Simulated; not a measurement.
# Tl3Er3Pd3, PBE: a self-consistent calculation at fixed positions

Program: an electronic-structure code (development build), plane waves with its own PAW datasets. The cell is strained, with displaced atoms. It was generated, and needn't be a real material.

## Input

Lengths are in Å, energies in eV and positions fractional. Keys for the starting density, mixing and convergence are left out.

```yaml
crystal:
  lattice:
    - [7.732809, 0.019539, 0.034006]
    - [-3.849483, 6.793173, -0.047743]
    - [0.016303, -0.017017, 3.710442]
  atoms:
    - { symbol: Tl, position: [0.246575, 0.011253, 0.973304] }
    - { symbol: Tl, position: [0.750179, 0.755651, 0.985366] }
    - { symbol: Tl, position: [0.99732, 0.2448, 0.98704] }
    - { symbol: Er, position: [0.570461, 0.998667, 0.48748] }
    - { symbol: Er, position: [0.408461, 0.397309, 0.479757] }
    - { symbol: Er, position: [0.995101, 0.580305, 0.483538] }
    - { symbol: Pd, position: [0.335832, 0.669861, 0.011044] }
    - { symbol: Pd, position: [0.671616, 0.32623, 0.999999] }
    - { symbol: Pd, position: [0.004064, 0.009083, 0.490645] }
kpoints:
  mp_grid: { grid: [3, 3, 5], shift: [0.0, 0.5, 0.0] }
magnetization:
  spin_polarized: false
scf:
  occupations: { method: fermi_dirac }
  lower_state_search: "off"
hamiltonian:
  pseudopotentials: { kind: paw }
  xc: pbe
basis:
  ecutwfc: 420
```

## Result

- Free energy: -91514.0801 eV per cell, -10168.2311 eV per atom (its zero depends on the PAW datasets)
- Energy extrapolated to zero smearing: -91513.2220 eV per cell
- Valence electrons: 159
- k-points at the start of the run: 23
- Spin: not polarised

Electrons near each atom are the smooth valence density's integral over a sphere (radii in Å: Tl 1.40, Er 1.40, Pd 1.40). The spheres may overlap, only waves up to 11 Å⁻¹ are summed, and the values aren't ionic charges.

| Atom | Electrons |
|---|---|
| Tl 1 | 11.52 |
| Tl 2 | 11.43 |
| Tl 3 | 11.50 |
| Er 4 | 20.03 |
| Er 5 | 20.01 |
| Er 6 | 20.00 |
| Pd 7 | 17.30 |
| Pd 8 | 17.34 |
| Pd 9 | 17.58 |

Long-wave Fourier components of the smooth valence density, as its integral over the cell times exp(-iG·r), in electrons:

| h k l | d, Å | Re | Im |
|---|---|---|---|
| 0 1 0 | 6.803 | -0.49 | -4.11 |
| 1 0 0 | 6.737 | -3.04 | -1.54 |
| 1 -1 0 | 6.708 | -3.82 | -1.28 |
| 1 1 0 | 3.921 | 8.27 | 11.8 |
| 1 -2 0 | 3.903 | 15.4 | 15.9 |
| 2 -1 0 | 3.866 | 14.0 | -15.2 |
| 0 0 1 | 3.710 | -10.3 | -3.93 |
| 0 2 0 | 3.401 | 19.0 | -0.81 |
| 2 0 0 | 3.369 | 23.7 | 3.04 |
| 2 -2 0 | 3.354 | 26.7 | 0.19 |
| 0 1 -1 | 3.270 | -6.39 | -1.06 |
| 1 -1 1 | 3.264 | -4.78 | 3.63 |
| 1 0 1 | 3.254 | -6.41 | 3.58 |
| 1 0 -1 | 3.246 | -5.01 | 0.60 |

This state isn't known to be the ground state.
